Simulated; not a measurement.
# ThAu2In, a composed functional: a self-consistent calculation at fixed positions

Program: an electronic-structure code (development build), plane waves with its own PAW datasets. The cell is disordered. It was generated, and needn't be a real material.

## Input

Lengths are in Å, energies in eV and positions fractional. Keys for the starting density, mixing and convergence are left out.

```yaml
crystal:
  lattice:
    - [4.125636, 0.408123, 0.139744]
    - [-0.704761, 4.44114, -0.206642]
    - [-0.105931, 0.902191, 4.929754]
  atoms:
    - { symbol: Th, position: [0.74264, 0.433089, 0.503246] }
    - { symbol: Au, position: [0.328175, 0.409433, 0.014225] }
    - { symbol: Au, position: [0.274354, 0.871677, 0.262007] }
    - { symbol: In, position: [0.249862, 0.9427, 0.75209] }
kpoints:
  mp_grid: { grid: [4, 4, 4], shift: [0.5, 0.5, 0.5] }
magnetization:
  spin_polarized: false
scf:
  occupations: { method: fermi_dirac }
  lower_state_search: "off"
hamiltonian:
  pseudopotentials: { kind: paw }
  xc: { exchange: b88, correlation: lda }
basis:
  ecutwfc: 420
```

## Result

- Free energy: -45629.9312 eV per cell, -11407.4828 eV per atom (its zero depends on the PAW datasets)
- Energy extrapolated to zero smearing: -45629.8843 eV per cell
- Valence electrons: 63
- k-points at the start of the run: 32
- Spin: not polarised

Electrons near each atom are the smooth valence density's integral over a sphere (radii in Å: Th 1.40, Au 1.40, In 1.40). The spheres may overlap, only waves up to 11 Å⁻¹ are summed, and the values aren't ionic charges.

| Atom | Electrons |
|---|---|
| Th 1 | 8.59 |
| Au 2 | 18.22 |
| Au 3 | 18.28 |
| In 4 | 11.97 |

Long-wave Fourier components of the smooth valence density, as its integral over the cell times exp(-iG·r), in electrons:

| h k l | d, Å | Re | Im |
|---|---|---|---|
| 0 0 1 | 4.963 | 7.05 | -6.54 |
| 0 1 0 | 4.450 | 0.75 | 3.46 |
| 1 0 0 | 4.138 | -9.44 | -30.5 |
| 0 1 1 | 3.567 | -1.11 | -5.96 |
| 1 0 1 | 3.240 | -10.8 | -12.0 |
| 1 -1 0 | 3.133 | -3.56 | -12.2 |
| 1 0 -1 | 3.119 | -0.20 | -16.2 |
| 0 1 -1 | 3.107 | -12.4 | -5.32 |
| 1 1 0 | 2.937 | 10.4 | -7.75 |
| 1 -1 -1 | 2.735 | 10.2 | 3.03 |
| 1 1 1 | 2.670 | -3.53 | 9.68 |
| 1 -1 1 | 2.572 | 11.1 | 12.9 |
| 0 0 2 | 2.481 | -3.83 | -0.17 |
| 1 1 -1 | 2.406 | -1.32 | 15.1 |

This state isn't known to be the ground state.
